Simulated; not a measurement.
# S6Tl4Ba2, PBE with spin-orbit coupling: a self-consistent calculation at fixed positions

Program: an electronic-structure code (development build), plane waves with its own PAW datasets. The cell is a known structure type with other elements put in, at an estimated volume. It was generated, and needn't be a real material.

## Input

Lengths are in Å, energies in eV and positions fractional. Keys for the starting density, mixing and convergence are left out.

```yaml
crystal:
  lattice:
    - [0.0, 3.987764, 0.0]
    - [11.980442, -1.993882, 0.0]
    - [0.540887, 0.0, -7.658138]
  atoms:
    - { symbol: S, position: [0.087, 0.174, 0.9884] }
    - { symbol: S, position: [0.913, 0.826, 0.0116] }
    - { symbol: Tl, position: [0.5059, 0.0118, 0.7475] }
    - { symbol: Tl, position: [0.4941, 0.9882, 0.2525] }
    - { symbol: Tl, position: [0.3364, 0.6728, 0.7875] }
    - { symbol: Tl, position: [0.6636, 0.3272, 0.2125] }
    - { symbol: Ba, position: [0.1491, 0.2982, 0.7188] }
    - { symbol: Ba, position: [0.8509, 0.7018, 0.2812] }
    - { symbol: S, position: [0.0894, 0.1788, 0.472] }
    - { symbol: S, position: [0.9106, 0.8212, 0.528] }
    - { symbol: S, position: [0.7141, 0.4282, 0.712] }
    - { symbol: S, position: [0.2859, 0.5718, 0.288] }
kpoints:
  mp_grid: { grid: [5, 2, 3], shift: [0.5, 0.5, 0.0] }
magnetization:
  noncollinear: true
  spin_orbit: true
scf:
  occupations: { method: fermi_dirac }
hamiltonian:
  pseudopotentials: { kind: paw_fr }
  xc: pbe
basis:
  ecutwfc: 420
```

## Result

- Free energy: -63239.6386 eV per cell, -5269.9699 eV per atom (its zero depends on the PAW datasets)
- Energy extrapolated to zero smearing: -63239.4796 eV per cell
- Valence electrons: 108
- k-points at the start of the run: 15
- Spin: spinor wavefunctions, with every site's spin moment under 0.01 μB

Electrons near each atom are the smooth valence density's integral over a sphere (radii in Å: S 1.32, Tl 1.40, Ba 1.40). The spheres may overlap, only waves up to 11 Å⁻¹ are summed, and the values aren't ionic charges.

| Atom | Electrons |
|---|---|
| S 1 | 5.22 |
| S 2 | 5.22 |
| Tl 3 | 11.10 |
| Tl 4 | 11.10 |
| Tl 5 | 11.11 |
| Tl 6 | 11.11 |
| Ba 7 | 7.83 |
| Ba 8 | 7.83 |
| S 9 | 5.22 |
| S 10 | 5.22 |
| S 11 | 5.34 |
| S 12 | 5.34 |

Long-wave Fourier components of the smooth valence density, as its integral over the cell times exp(-iG·r), in electrons:

| h k l | d, Å | Re | Im |
|---|---|---|---|
| 0 1 0 | 11.951 | 7.51 | 0.00 |
| 0 0 1 | 7.658 | -0.60 | 0.00 |
| 0 1 1 | 6.665 | 1.19 | 0.00 |
| 0 1 -1 | 6.251 | 0.35 | 0.00 |
| 0 2 0 | 5.975 | -8.75 | 0.00 |
| 0 2 1 | 4.881 | 2.20 | 0.00 |
| 0 2 -1 | 4.558 | -5.97 | 0.00 |
| 0 3 0 | 3.984 | 26.2 | 0.00 |
| 1 0 0 | 3.933 | -9.09 | 0.00 |
| 1 -1 0 | 3.933 | -9.09 | 0.00 |
| 0 0 2 | 3.829 | -33.8 | 0.00 |
| 0 1 2 | 3.724 | -3.65 | 0.00 |
| 0 3 1 | 3.641 | 8.91 | 0.00 |
| 0 1 -2 | 3.574 | 12.8 | 0.00 |

This state isn't known to be the ground state.
